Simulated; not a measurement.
# Li4Zn2Sn2Se8, PBE: a self-consistent calculation at fixed positions

Program: an electronic-structure code (development build), plane waves with its own PAW datasets. The cell is strained, with displaced atoms. It was generated, and needn't be a real material.

## Input

Lengths are in Å, energies in eV and positions fractional. Keys for the starting density, mixing and convergence are left out.

```yaml
crystal:
  lattice:
    - [6.533077, 0.001218, 0.089963]
    - [0.001281, 6.991581, -0.017376]
    - [0.10492, -0.020573, 8.265666]
  atoms:
    - { symbol: Li, position: [0.355656, 0.153158, 0.347018] }
    - { symbol: Li, position: [0.839194, 0.847531, 0.867232] }
    - { symbol: Li, position: [0.392266, 0.662521, 0.103016] }
    - { symbol: Li, position: [0.881188, 0.340763, 0.574659] }
    - { symbol: Zn, position: [0.334916, 0.682523, 0.630048] }
    - { symbol: Zn, position: [0.85953, 0.348585, 0.09242] }
    - { symbol: Sn, position: [0.89417, 0.837521, 0.337895] }
    - { symbol: Sn, position: [0.37015, 0.190389, 0.847003] }
    - { symbol: Se, position: [0.498709, 0.818798, 0.35178] }
    - { symbol: Se, position: [0.965877, 0.173559, 0.856015] }
    - { symbol: Se, position: [0.491823, 0.342415, 0.612837] }
    - { symbol: Se, position: [0.986289, 0.653929, 0.106923] }
    - { symbol: Se, position: [0.47279, 0.841076, 0.875488] }
    - { symbol: Se, position: [0.982463, 0.149655, 0.365325] }
    - { symbol: Se, position: [0.977371, 0.646717, 0.595109] }
    - { symbol: Se, position: [0.496561, 0.319418, 0.100671] }
kpoints:
  mp_grid: { grid: [3, 3, 2], shift: [0.0, 0.0, 0.0] }
magnetization:
  spin_polarized: false
scf:
  occupations: { method: fermi_dirac }
  lower_state_search: "off"
hamiltonian:
  pseudopotentials: { kind: paw }
  xc: pbe
basis:
  ecutwfc: 420
```

## Result

- Free energy: -63268.6759 eV per cell, -3954.2922 eV per atom (its zero depends on the PAW datasets)
- Energy extrapolated to zero smearing: -63268.6759 eV per cell
- Valence electrons: 192
- k-points at the start of the run: 10
- Spin: not polarised

Electrons near each atom are the smooth valence density's integral over a sphere (radii in Å: Li 1.40, Zn 1.40, Sn 1.40, Se 1.40). The spheres may overlap, only waves up to 11 Å⁻¹ are summed, and the values aren't ionic charges.

| Atom | Electrons |
|---|---|
| Li 1 | 2.81 |
| Li 2 | 2.84 |
| Li 3 | 2.99 |
| Li 4 | 3.15 |
| Zn 5 | 11.20 |
| Zn 6 | 11.39 |
| Sn 7 | 12.54 |
| Sn 8 | 12.43 |
| Se 9 | 15.06 |
| Se 10 | 15.07 |
| Se 11 | 15.18 |
| Se 12 | 15.25 |
| Se 13 | 15.14 |
| Se 14 | 15.27 |
| Se 15 | 15.13 |
| Se 16 | 15.20 |

Long-wave Fourier components of the smooth valence density, as the integral over the cell of the density times exp(-iG·r), in electrons:

| h k l | d, Å | Re | Im |
|---|---|---|---|
| 0 0 1 | 8.263 | 3.37 | 0.11 |
| 0 1 0 | 6.992 | -1.68 | -0.82 |
| 1 0 0 | 6.531 | 1.80 | 2.36 |
| 0 1 -1 | 5.351 | -8.86 | -16.6 |
| 0 1 1 | 5.324 | 8.23 | -22.9 |
| 1 0 1 | 5.191 | 14.4 | -13.9 |
| 1 0 -1 | 5.059 | -23.5 | 19.9 |
| 1 1 0 | 4.774 | 1.77 | 1.79 |
| 1 -1 0 | 4.772 | -4.71 | -3.28 |
| 1 -1 1 | 4.173 | -11.1 | -11.5 |
| 1 1 1 | 4.162 | -7.16 | -6.64 |
| 0 0 2 | 4.132 | 1.44 | 1.11 |
| 1 1 -1 | 4.105 | -8.43 | -8.40 |
| 1 -1 -1 | 4.092 | -8.96 | -1.85 |

This state isn't known to be the ground state.
